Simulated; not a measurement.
# ReCaBa2O6, PBE +U with spin-orbit coupling: a self-consistent calculation at fixed positions

Program: an electronic-structure code (development build), plane waves with its own PAW datasets. The cell is a known structure type with other elements put in, at an estimated volume. It was generated, and needn't be a real material.

## Input

Lengths are in Å, energies in eV and positions fractional. Keys for the starting density, mixing and convergence are left out.

```yaml
crystal:
  lattice:
    - [0.0, 4.18054548, 4.18054548]
    - [4.18054548, 0.0, 4.18054548]
    - [4.18054548, 4.18054548, 0.0]
  atoms:
    - { symbol: Re, position: [0.0, 0.0, 0.0] }
    - { symbol: Ca, position: [0.5, 0.5, 0.5] }
    - { symbol: Ba, position: [0.25, 0.25, 0.25] }
    - { symbol: Ba, position: [0.75, 0.75, 0.75] }
    - { symbol: O, position: [0.772691687, 0.227308313, 0.227308313] }
    - { symbol: O, position: [0.227308313, 0.772691687, 0.772691687] }
    - { symbol: O, position: [0.227308313, 0.772691687, 0.227308313] }
    - { symbol: O, position: [0.772691687, 0.227308313, 0.772691687] }
    - { symbol: O, position: [0.227308313, 0.227308313, 0.772691687] }
    - { symbol: O, position: [0.772691687, 0.772691687, 0.227308313] }
kpoints:
  mp_grid: { grid: [4, 4, 4], shift: [0.0, 0.0, 0.0] }
magnetization:
  noncollinear: true
  spin_orbit: true
scf:
  occupations: { method: fermi_dirac }
hamiltonian:
  pseudopotentials: { kind: paw_fr }
  xc: pbe
  hubbard:
    projectors: all-electron-ortho-atomic
    sites: [{ species: Re, l: d, u_eff: 2.36 }]
basis:
  ecutwfc: 420
```

## Result

- Free energy: -28032.7120 eV per cell, -2803.2712 eV per atom (its zero depends on the PAW datasets)
- Energy extrapolated to zero smearing: -28032.6426 eV per cell
- Valence electrons: 81
- k-points at the start of the run: 8
- Spin: spinor wavefunctions, with every site's spin moment under 0.01 μB

Electrons near each atom are the smooth valence density's integral over a sphere (radii in Å: Re 1.40, Ca 1.40, Ba 1.40, O 0.95). The spheres may overlap, only waves up to 11 Å⁻¹ are summed, and the values aren't ionic charges.

| Atom | Electrons |
|---|---|
| Re 1 | 14.90 |
| Ca 2 | 8.81 |
| Ba 3 | 7.36 |
| Ba 4 | 7.36 |
| O 5 | 5.74 |
| O 6 | 5.74 |
| O 7 | 5.74 |
| O 8 | 5.74 |
| O 9 | 5.74 |
| O 10 | 5.74 |

Eigenvalues of the Hubbard occupation matrices (spin and orbital together):

- Re 1 5d: 0.40 0.40 0.42 0.42 0.42 0.42 0.56 0.56 0.56 0.56

Long-wave Fourier components of the smooth valence density, as the integral over the cell of the density times exp(-iG·r), in electrons:

| h k l | d, Å | Re | Im |
|---|---|---|---|
| 0 0 1 | 4.827 | 8.32 | 0.00 |
| 0 1 0 | 4.827 | 8.32 | 0.00 |
| 1 0 0 | 4.827 | 8.32 | 0.00 |
| 1 1 1 | 4.827 | 8.32 | 0.00 |
| 0 1 1 | 4.181 | 17.6 | 0.00 |
| 1 0 1 | 4.181 | 17.6 | 0.00 |
| 1 1 0 | 4.181 | 17.6 | 0.00 |
| 0 1 -1 | 2.956 | 11.9 | 0.00 |
| 1 0 -1 | 2.956 | 11.9 | 0.00 |
| 1 1 2 | 2.956 | 11.9 | 0.00 |
| 1 -1 0 | 2.956 | 11.9 | 0.00 |
| 1 2 1 | 2.956 | 11.9 | 0.00 |
| 2 1 1 | 2.956 | 11.9 | 0.00 |
| 0 1 2 | 2.521 | 0.64 | 0.00 |

A later search on this cell and these settings reached a state 7.6 meV per atom lower, so the state above isn't the ground state.
